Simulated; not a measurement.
# BiAgCs2Br6, r2SCAN: a self-consistent calculation at fixed positions

Program: an electronic-structure code (development build), plane waves with its own PAW datasets. The cell is a slab in vacuum. It was generated, and needn't be a real material.

## Input

Lengths are in Å, energies in eV and positions fractional. Keys for the starting density, mixing and convergence are left out.

```yaml
crystal:
  lattice:
    - [14.020539, 0.0, 0.0]
    - [-2.506468, 7.630726, 0.0]
    - [0.0, 0.0, 16.342925]
  atoms:
    - { symbol: Bi, position: [0.710743, 0.154606, 0.12476] }
    - { symbol: Ag, position: [0.444725, 0.528028, 0.022098] }
    - { symbol: Cs, position: [0.085424, 0.356688, 0.075342] }
    - { symbol: Cs, position: [0.350349, 0.99525, 0.17894] }
    - { symbol: Br, position: [0.354581, 0.500438, 0.179763] }
    - { symbol: Br, position: [0.575264, 0.358832, 0.077994] }
    - { symbol: Br, position: [0.076559, 0.848745, 0.077747] }
    - { symbol: Br, position: [0.854142, 0.980616, 0.180756] }
    - { symbol: Br, position: [0.854545, 0.500251, 0.181047] }
    - { symbol: Br, position: [0.578587, 0.84798, 0.076253] }
kpoints:
  mp_grid: { grid: [2, 3, 1], shift: [0.0, 0.0, 0.0] }
magnetization:
  spin_polarized: false
scf:
  occupations: { method: fermi_dirac }
  lower_state_search: "off"
hamiltonian:
  pseudopotentials: { kind: paw }
  xc: r2scan
basis:
  ecutwfc: 500
```

## Result

- Free energy: -48151.6950 eV per cell, -4815.1695 eV per atom (its zero depends on the PAW datasets)
- Energy extrapolated to zero smearing: -48151.6485 eV per cell
- Valence electrons: 94
- k-points at the start of the run: 4
- Spin: not polarised

Electrons near each atom are the smooth valence density's integral over a sphere (radii in Å: Bi 1.40, Ag 1.40, Cs 1.40, Br 1.40). The spheres may overlap, only waves up to 11 Å⁻¹ are summed, and the values aren't ionic charges.

| Atom | Electrons |
|---|---|
| Bi 1 | 12.49 |
| Ag 2 | 17.80 |
| Cs 3 | 6.66 |
| Cs 4 | 6.66 |
| Br 5 | 6.04 |
| Br 6 | 6.05 |
| Br 7 | 6.01 |
| Br 8 | 5.96 |
| Br 9 | 5.96 |
| Br 10 | 6.08 |

Long-wave Fourier components of the smooth valence density, as its integral over the cell times exp(-iG·r), in electrons:

| h k l | d, Å | Re | Im |
|---|---|---|---|
| 0 0 1 | 16.343 | 66.9 | -52.8 |
| 1 0 0 | 13.320 | -20.2 | 5.30 |
| 1 0 1 | 10.325 | -11.5 | 6.65 |
| 1 0 -1 | 10.325 | -25.9 | -2.90 |
| 0 0 2 | 8.171 | 15.3 | -60.5 |
| 1 -1 0 | 7.745 | 3.57 | 12.8 |
| 0 1 0 | 7.631 | -10.3 | -6.73 |
| 1 -1 1 | 6.999 | 10.5 | 17.7 |
| 1 -1 -1 | 6.999 | 3.12 | 5.78 |
| 1 0 2 | 6.965 | -5.86 | 1.78 |
| 1 0 -2 | 6.965 | -24.2 | -13.3 |
| 0 1 1 | 6.914 | -18.4 | -6.65 |
| 0 1 -1 | 6.914 | -6.07 | -1.41 |
| 2 0 0 | 6.660 | 8.98 | 8.09 |

This state isn't known to be the ground state.
